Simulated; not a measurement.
# Ag2Y2, a composed functional: a self-consistent calculation at fixed positions

Program: an electronic-structure code (development build), plane waves with its own PAW datasets. The cell is disordered. It was generated, and needn't be a real material.

## Input

Lengths are in Å, energies in eV and positions fractional. Keys for the starting density, mixing and convergence are left out.

```yaml
crystal:
  lattice:
    - [4.042013, -0.144568, 0.407411]
    - [1.227017, 4.844587, -0.482254]
    - [0.020292, 1.088241, 4.877052]
  atoms:
    - { symbol: Ag, position: [0.772731, 0.318589, 0.734033] }
    - { symbol: Ag, position: [0.439763, 0.82693, 0.771535] }
    - { symbol: "Y", position: [0.311567, 0.193265, 0.295632] }
    - { symbol: "Y", position: [0.909365, 0.750145, 0.182393] }
kpoints:
  mp_grid: { grid: [5, 4, 4], shift: [0.5, 0.5, 0.5] }
magnetization:
  spin_polarized: false
scf:
  occupations: { method: fermi_dirac }
  lower_state_search: "off"
hamiltonian:
  pseudopotentials: { kind: paw }
  xc: { exchange: rpbe, correlation: pbe }
basis:
  ecutwfc: 420
```

## Result

- Free energy: -22907.2468 eV per cell, -5726.8117 eV per atom (its zero depends on the PAW datasets)
- Energy extrapolated to zero smearing: -22907.1932 eV per cell
- Valence electrons: 60
- k-points at the start of the run: 40
- Spin: not polarised

Electrons near each atom are the smooth valence density's integral over a sphere (radii in Å: Ag 1.40, Y 1.40). The spheres may overlap, only waves up to 11 Å⁻¹ are summed, and the values aren't ionic charges.

| Atom | Electrons |
|---|---|
| Ag 1 | 18.05 |
| Ag 2 | 18.15 |
| Y 3 | 8.98 |
| Y 4 | 8.97 |

Long-wave Fourier components of the smooth valence density, as the integral over the cell of the density times exp(-iG·r), in electrons:

| h k l | d, Å | Re | Im |
|---|---|---|---|
| 0 0 1 | 4.949 | 1.61 | 17.2 |
| 0 1 0 | 4.895 | 3.55 | 0.12 |
| 1 0 0 | 3.973 | -8.58 | 6.64 |
| 0 1 1 | 3.671 | 1.37 | 5.87 |
| 1 1 0 | 3.419 | 0.94 | -16.0 |
| 0 1 -1 | 3.317 | 0.42 | 8.14 |
| 1 0 1 | 3.215 | -9.69 | -11.8 |
| 1 1 1 | 3.007 | 22.4 | 17.6 |
| 1 0 -1 | 2.994 | 10.4 | 12.4 |
| 1 -1 0 | 2.833 | -14.7 | -2.82 |
| 1 1 -1 | 2.653 | -21.8 | -14.3 |
| 0 0 2 | 2.475 | -26.9 | -0.19 |
| 1 -1 -1 | 2.466 | 9.52 | 23.5 |
| 1 -1 1 | 2.451 | -9.47 | -22.2 |

This state isn't known to be the ground state.
